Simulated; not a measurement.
# O6Li4Si2, a composed functional: a self-consistent calculation at fixed positions

Program: an electronic-structure code (development build), plane waves with its own PAW datasets. The cell matches entry 2310662 of the Crystallography Open Database, at 1.017 times its volume per atom.

## Input

Lengths are in Å, energies in eV and positions fractional. Keys for the starting density, mixing and convergence are left out.

```yaml
crystal:
  lattice:
    - [4.70579243, 2.71236647, 0.0]
    - [4.70579243, -2.71236647, 0.0]
    - [0.0, 0.0, -4.70076488]
  atoms:
    - { symbol: O, position: [0.462, 0.82, 0.55] }
    - { symbol: O, position: [0.538, 0.18, 0.05] }
    - { symbol: O, position: [0.18, 0.538, 0.55] }
    - { symbol: O, position: [0.82, 0.462, 0.05] }
    - { symbol: O, position: [0.1, 0.9, 0.14] }
    - { symbol: O, position: [0.9, 0.1, 0.64] }
    - { symbol: Li, position: [0.48, 0.84, 0.0] }
    - { symbol: Li, position: [0.52, 0.16, 0.5] }
    - { symbol: Li, position: [0.16, 0.52, 0.0] }
    - { symbol: Li, position: [0.84, 0.48, 0.5] }
    - { symbol: Si, position: [0.164, 0.836, 0.463] }
    - { symbol: Si, position: [0.836, 0.164, 0.963] }
kpoints:
  mp_grid: { grid: [4, 4, 4], shift: [0.0, 0.0, 0.0] }
magnetization:
  spin_polarized: false
scf:
  occupations: { method: fermi_dirac }
  lower_state_search: "off"
hamiltonian:
  pseudopotentials: { kind: paw }
  xc: { exchange: { b88: 0.82, rpbe: 0.18 }, correlation: pbe }
basis:
  ecutwfc: 420
```

## Result

- Free energy: -5524.3601 eV per cell, -460.3633 eV per atom (its zero depends on the PAW datasets)
- Energy extrapolated to zero smearing: -5524.3601 eV per cell
- Valence electrons: 56
- k-points at the start of the run: 21
- Spin: not polarised

Electrons near each atom are the smooth valence density's integral over a sphere (radii in Å: O 0.95, Li 1.40, Si 1.40). The spheres may overlap, only waves up to 11 Å⁻¹ are summed, and the values aren't ionic charges.

| Atom | Electrons |
|---|---|
| O 1 | 5.83 |
| O 2 | 5.83 |
| O 3 | 5.83 |
| O 4 | 5.83 |
| O 5 | 6.06 |
| O 6 | 6.06 |
| Li 7 | 3.30 |
| Li 8 | 3.30 |
| Li 9 | 3.30 |
| Li 10 | 3.30 |
| Si 11 | 7.55 |
| Si 12 | 7.55 |

Long-wave Fourier components of the smooth valence density, as its integral over the cell times exp(-iG·r), in electrons:

| h k l | d, Å | Re | Im |
|---|---|---|---|
| 1 1 0 | 4.706 | 6.67 | 0.00 |
| 0 1 0 | 4.700 | 2.71 | 0.00 |
| 1 0 0 | 4.700 | 2.71 | 0.00 |
| 0 1 1 | 3.324 | 1.36 | -5.25 |
| 0 1 -1 | 3.324 | -1.36 | -5.25 |
| 1 0 1 | 3.324 | -1.36 | 5.25 |
| 1 0 -1 | 3.324 | 1.36 | 5.25 |
| 1 2 0 | 2.716 | 17.1 | 0.00 |
| 2 1 0 | 2.716 | 17.1 | 0.00 |
| 1 -1 0 | 2.712 | -13.4 | 0.00 |
| 2 2 0 | 2.353 | -9.82 | 0.00 |
| 1 2 1 | 2.352 | 7.23 | 7.65 |
| 1 2 -1 | 2.352 | -7.23 | 7.65 |
| 2 1 1 | 2.352 | -7.23 | -7.65 |

This state isn't known to be the ground state.
